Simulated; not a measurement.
# Al3Zn3Ge2Ni, a composed functional: a self-consistent calculation at fixed positions

Program: an electronic-structure code (development build), plane waves with its own PAW datasets. The cell is a known structure type with other elements put in, at an estimated volume. It was generated, and needn't be a real material.

## Input

Lengths are in Å, energies in eV and positions fractional. Keys for the starting density, mixing and convergence are left out.

```yaml
crystal:
  lattice:
    - [3.181352, 5.510262, 0.0]
    - [-3.181352, 5.510262, 0.0]
    - [0.0, 0.0, 3.806303]
  atoms:
    - { symbol: Al, position: [0.2268, 0.7732, 0.5] }
    - { symbol: Al, position: [0.7732, 0.0, 0.5] }
    - { symbol: Al, position: [0.0, 0.2268, 0.5] }
    - { symbol: Zn, position: [0.5963, 0.4037, 0.0] }
    - { symbol: Zn, position: [0.4037, 0.0, 0.0] }
    - { symbol: Zn, position: [0.0, 0.5963, 0.0] }
    - { symbol: Ge, position: [0.33333, 0.33334, 0.5] }
    - { symbol: Ge, position: [0.66667, 0.66666, 0.5] }
    - { symbol: Ni, position: [0.0, 0.0, 0.0] }
kpoints:
  mp_grid: { grid: [3, 3, 5], shift: [0.0, 0.0, 0.0] }
magnetization:
  spin_polarized: false
scf:
  occupations: { method: fermi_dirac, width: 0.0157 }
  lower_state_search: "off"
hamiltonian:
  pseudopotentials: { kind: paw }
  xc: { exchange: r2scan, correlation: pbesol }
basis:
  ecutwfc: 500
```

## Result

- Free energy: -26084.4382 eV per cell, -2898.2709 eV per atom (its zero depends on the PAW datasets)
- Energy extrapolated to zero smearing: -26084.4353 eV per cell
- Valence electrons: 91
- k-points at the start of the run: 9
- Spin: not polarised

Electrons near each atom are the smooth valence density's integral over a sphere (radii in Å: Al 1.40, Zn 1.40, Ge 1.40, Ni 1.38). The spheres may overlap, only waves up to 11 Å⁻¹ are summed, and the values aren't ionic charges.

| Atom | Electrons |
|---|---|
| Al 1 | 2.43 |
| Al 2 | 2.43 |
| Al 3 | 2.43 |
| Zn 4 | 11.25 |
| Zn 5 | 11.25 |
| Zn 6 | 11.25 |
| Ge 7 | 13.32 |
| Ge 8 | 13.32 |
| Ni 9 | 18.26 |

Long-wave Fourier components of the smooth valence density, as its integral over the cell times exp(-iG·r), in electrons:

| h k l | d, Å | Re | Im |
|---|---|---|---|
| 0 1 0 | 5.510 | -0.20 | 0.00 |
| 1 0 0 | 5.510 | -0.20 | 0.00 |
| 1 1 0 | 5.510 | -0.20 | 0.00 |
| 0 0 1 | 3.806 | 18.3 | 0.00 |
| 1 -1 0 | 3.181 | 22.6 | -17.0 |
| 2 1 0 | 3.181 | 22.6 | 17.0 |
| 1 2 0 | 3.181 | 22.6 | -17.0 |
| 0 1 1 | 3.132 | 17.6 | 0.00 |
| 0 1 -1 | 3.132 | 17.6 | 0.00 |
| 1 0 1 | 3.132 | 17.6 | 0.00 |
| 1 0 -1 | 3.132 | 17.6 | 0.00 |
| 1 1 1 | 3.132 | 17.6 | 0.00 |
| 1 1 -1 | 3.132 | 17.6 | 0.00 |
| 0 2 0 | 2.755 | 17.2 | 0.00 |

This state isn't known to be the ground state.
